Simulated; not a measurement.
# Hf4CuSi4, r2SCAN: a self-consistent calculation at fixed positions

Program: an electronic-structure code (development build), plane waves with its own PAW datasets. The cell is strained, with displaced atoms. It was generated, and needn't be a real material.

## Input

Lengths are in Å, energies in eV and positions fractional. Keys for the starting density, mixing and convergence are left out.

```yaml
crystal:
  lattice:
    - [0.016975, 3.647574, -0.007686]
    - [4.746663, -1.801844, 0.008414]
    - [-1.86329, 1.831861, -8.022666]
  atoms:
    - { symbol: Hf, position: [0.170631, 0.858758, 0.596377] }
    - { symbol: Hf, position: [0.884886, 0.199688, 0.383519] }
    - { symbol: Hf, position: [0.755734, 0.35504, 0.840319] }
    - { symbol: Hf, position: [0.194247, 0.619523, 0.156573] }
    - { symbol: Cu, position: [0.992497, 0.000156, 0.997565] }
    - { symbol: Si, position: [0.386945, 0.392433, 0.59646] }
    - { symbol: Si, position: [0.605673, 0.659302, 0.403545] }
    - { symbol: Si, position: [0.474788, 0.782248, 0.854798] }
    - { symbol: Si, position: [0.5143, 0.17815, 0.15434] }
kpoints:
  mp_grid: { grid: [5, 4, 3], shift: [0.0, 0.5, 0.5] }
magnetization:
  spin_polarized: false
scf:
  occupations: { method: gaussian, width: 0.0548 }
  lower_state_search: "off"
hamiltonian:
  pseudopotentials: { kind: paw }
  xc: r2scan
basis:
  ecutwfc: 500
```

## Result

- Free energy: -72124.8167 eV per cell, -8013.8685 eV per atom (its zero depends on the PAW datasets)
- Energy extrapolated to zero smearing: -72124.8144 eV per cell
- Valence electrons: 139
- k-points at the start of the run: 30
- Spin: not polarised

Electrons near each atom are the smooth valence density's integral over a sphere (radii in Å: Hf 1.40, Cu 1.40, Si 1.40). The spheres may overlap, only waves up to 11 Å⁻¹ are summed, and the values aren't ionic charges.

| Atom | Electrons |
|---|---|
| Hf 1 | 24.36 |
| Hf 2 | 24.37 |
| Hf 3 | 24.08 |
| Hf 4 | 24.14 |
| Cu 5 | 19.22 |
| Si 6 | 4.10 |
| Si 7 | 4.20 |
| Si 8 | 3.88 |
| Si 9 | 3.95 |

Long-wave Fourier components of the smooth valence density, as its integral over the cell times exp(-iG·r), in electrons:

| h k l | d, Å | Re | Im |
|---|---|---|---|
| 0 0 1 | 8.017 | 5.05 | -2.00 |
| 0 1 0 | 4.630 | 6.57 | -5.43 |
| 0 1 -1 | 4.476 | -13.4 | -4.42 |
| 0 0 2 | 4.008 | 9.32 | 1.44 |
| 0 1 1 | 3.663 | -8.93 | 4.71 |
| 0 1 -2 | 3.444 | -22.8 | 7.44 |
| 1 0 0 | 3.386 | 40.2 | -2.37 |
| 1 -1 1 | 3.369 | 41.9 | 3.20 |
| 1 0 1 | 3.278 | -9.55 | -3.37 |
| 1 -1 0 | 3.252 | -28.9 | -1.16 |
| 1 0 -1 | 2.982 | 12.6 | 13.1 |
| 1 -1 2 | 2.978 | 7.79 | -0.37 |
| 1 0 2 | 2.773 | -38.7 | -3.63 |
| 1 -1 -1 | 2.752 | -24.8 | -1.48 |

This state isn't known to be the ground state.
